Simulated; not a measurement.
# CdBr2, PBE: a self-consistent calculation at fixed positions

Program: an electronic-structure code (development build), plane waves with its own PAW datasets. The cell is a known structure type with other elements put in, at an estimated volume. It was generated, and needn't be a real material.

## Input

Lengths are in Å, energies in eV and positions fractional. Keys for the starting density, mixing and convergence are left out.

```yaml
crystal:
  lattice:
    - [1.244396, -3.826454, 0.0]
    - [0.0, 2.115569, -3.422668]
    - [6.505267, 0.0, 0.0]
  atoms:
    - { symbol: Cd, position: [0.0, 0.0, 0.0] }
    - { symbol: Br, position: [0.5, 0.75, 0.75] }
    - { symbol: Br, position: [0.5, 0.25, 0.25] }
kpoints:
  mp_grid: { grid: [6, 5, 3], shift: [0.5, 0.0, 0.0] }
magnetization:
  spin_polarized: false
scf:
  occupations: { method: fermi_dirac }
  lower_state_search: "off"
hamiltonian:
  pseudopotentials: { kind: paw }
  xc: pbe
basis:
  ecutwfc: 420
```

## Result

- Free energy: -13823.3901 eV per cell, -4607.7967 eV per atom (its zero depends on the PAW datasets)
- Energy extrapolated to zero smearing: -13823.3901 eV per cell
- Valence electrons: 34
- k-points at the start of the run: 45
- Spin: not polarised

Electrons near each atom are the smooth valence density's integral over a sphere (radii in Å: Cd 1.40, Br 1.40). The spheres may overlap, only waves up to 11 Å⁻¹ are summed, and the values aren't ionic charges.

| Atom | Electrons |
|---|---|
| Cd 1 | 18.59 |
| Br 2 | 6.08 |
| Br 3 | 6.08 |

Long-wave Fourier components of the smooth valence density, as its integral over the cell times exp(-iG·r), in electrons:

| h k l | d, Å | Re | Im |
|---|---|---|---|
| 0 0 1 | 6.076 | 17.8 | 0.00 |
| 0 1 0 | 3.423 | 14.5 | 0.00 |
| 1 0 1 | 3.423 | 14.5 | 0.00 |
| 1 -1 0 | 3.423 | 14.5 | 0.00 |
| 0 1 1 | 3.255 | 7.53 | 0.00 |
| 1 0 0 | 3.255 | 7.53 | 0.00 |
| 1 -1 1 | 3.255 | 7.53 | 0.00 |
| 0 0 2 | 3.038 | 7.75 | 0.00 |
| 0 1 -1 | 2.768 | 17.5 | 0.00 |
| 1 0 2 | 2.768 | 17.5 | 0.00 |
| 1 -1 -1 | 2.768 | 17.5 | 0.00 |
| 0 1 2 | 2.519 | 11.7 | 0.00 |
| 1 0 -1 | 2.519 | 11.7 | 0.00 |
| 1 -1 2 | 2.519 | 11.7 | 0.00 |

This state isn't known to be the ground state.
